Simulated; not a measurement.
# I4Na4O8H16, a composed functional: a self-consistent calculation at fixed positions

Program: an electronic-structure code (development build), plane waves with its own PAW datasets. The cell is strained, with displaced atoms. It was generated, and needn't be a real material.

## Input

Lengths are in Å, energies in eV and positions fractional. Keys for the starting density, mixing and convergence are left out.

```yaml
crystal:
  lattice:
    - [6.798726, 3.024952, -6.130834]
    - [-2.982451, 6.428362, -0.053282]
    - [1.98232, 3.302853, 6.232446]
  atoms:
    - { symbol: I, position: [0.457796, 0.200962, 0.681063] }
    - { symbol: I, position: [0.952282, 0.69736, 0.180853] }
    - { symbol: I, position: [0.041187, 0.298177, 0.814937] }
    - { symbol: I, position: [0.5438, 0.802383, 0.32464] }
    - { symbol: Na, position: [0.167503, 0.989438, 0.64739] }
    - { symbol: Na, position: [0.66892, 0.491075, 0.152442] }
    - { symbol: Na, position: [0.329638, 0.509772, 0.847051] }
    - { symbol: Na, position: [0.831943, 0.010615, 0.34892] }
    - { symbol: O, position: [0.053028, 0.176776, 0.332481] }
    - { symbol: O, position: [0.549409, 0.672842, 0.840067] }
    - { symbol: O, position: [0.45642, 0.325676, 0.163409] }
    - { symbol: O, position: [0.952542, 0.820849, 0.66902] }
    - { symbol: O, position: [0.249529, 0.752892, 0.965139] }
    - { symbol: O, position: [0.748118, 0.25961, 0.46654] }
    - { symbol: O, position: [0.243678, 0.736806, 0.53998] }
    - { symbol: O, position: [0.746413, 0.240414, 0.033072] }
    - { symbol: H, position: [0.325237, 0.79328, 0.054552] }
    - { symbol: H, position: [0.826727, 0.294369, 0.55518] }
    - { symbol: H, position: [0.174229, 0.712119, 0.444881] }
    - { symbol: H, position: [0.680008, 0.216807, 0.941523] }
    - { symbol: H, position: [0.181263, 0.719866, 0.036994] }
    - { symbol: H, position: [0.677775, 0.218214, 0.527483] }
    - { symbol: H, position: [0.323747, 0.786075, 0.46968] }
    - { symbol: H, position: [0.82182, 0.289669, 0.969046] }
    - { symbol: H, position: [0.061311, 0.163255, 0.214809] }
    - { symbol: H, position: [0.563401, 0.654249, 0.712713] }
    - { symbol: H, position: [0.437326, 0.331813, 0.281806] }
    - { symbol: H, position: [0.942082, 0.830624, 0.788394] }
    - { symbol: H, position: [0.034113, 0.315337, 0.316592] }
    - { symbol: H, position: [0.533692, 0.827799, 0.815153] }
    - { symbol: H, position: [0.467905, 0.180361, 0.18835] }
    - { symbol: H, position: [0.970059, 0.681628, 0.683206] }
kpoints:
  mp_grid: { grid: [2, 3, 3], shift: [0.0, 0.5, 0.0] }
magnetization:
  spin_polarized: false
scf:
  occupations: { method: methfessel_paxton, width: 0.0252 }
  lower_state_search: "off"
hamiltonian:
  pseudopotentials: { kind: paw }
  xc: { exchange: { rpbe: 0.64, pbe: 0.36 }, correlation: lyp }
basis:
  ecutwfc: 420
```

## Result

- Free energy: -40837.0017 eV per cell, -1276.1563 eV per atom (its zero depends on the PAW datasets)
- Energy extrapolated to zero smearing: -40837.0017 eV per cell
- Valence electrons: 168
- k-points at the start of the run: 10
- Spin: not polarised

Electrons near each atom are the smooth valence density's integral over a sphere (radii in Å: I 1.40, Na 1.40, O 0.95, H 0.66). The spheres may overlap, only waves up to 11 Å⁻¹ are summed, and the values aren't ionic charges.

| Atom | Electrons |
|---|---|
| I 1 | 15.17 |
| I 2 | 15.17 |
| I 3 | 15.17 |
| I 4 | 15.16 |
| Na 5 | 8.36 |
| Na 6 | 8.37 |
| Na 7 | 8.36 |
| Na 8 | 8.33 |
| O 9 | 6.06 |
| O 10 | 5.88 |
| O 11 | 6.01 |
| O 12 | 6.04 |
| O 13 | 6.06 |
| O 14 | 6.09 |
| O 15 | 6.02 |
| O 16 | 6.11 |
| H 17 | 1.04 |
| H 18 | 1.05 |
| H 19 | 1.20 |
| H 20 | 1.33 |
| H 21 | 1.21 |
| H 22 | 1.28 |
| H 23 | 0.93 |
| H 24 | 1.09 |
| H 25 | 1.20 |
| H 26 | 0.94 |
| H 27 | 1.14 |
| H 28 | 1.18 |
| H 29 | 1.04 |
| H 30 | 0.83 |
| H 31 | 0.98 |
| H 32 | 1.03 |

Long-wave Fourier components of the smooth valence density, as its integral over the cell times exp(-iG·r), in electrons:

| h k l | d, Å | Re | Im |
|---|---|---|---|
| 1 0 0 | 9.414 | 0.07 | 0.77 |
| 0 0 1 | 6.850 | -0.68 | 0.54 |
| 0 1 0 | 6.774 | -0.64 | -0.22 |
| 1 0 -1 | 6.213 | -30.5 | 0.10 |
| 0 1 1 | 5.731 | -6.67 | -0.17 |
| 1 1 0 | 5.652 | 14.4 | 0.40 |
| 1 -1 0 | 5.357 | 0.43 | -0.58 |
| 1 -1 -1 | 5.212 | 0.66 | 0.11 |
| 1 0 1 | 5.045 | 34.4 | 0.83 |
| 2 0 0 | 4.707 | 27.3 | -0.88 |
| 1 1 1 | 4.630 | -0.05 | 1.30 |
| 2 0 -1 | 4.341 | -0.52 | 0.57 |
| 0 1 -1 | 4.235 | -46.1 | 0.28 |
| 1 1 -1 | 4.132 | 0.97 | -0.64 |

This state isn't known to be the ground state.
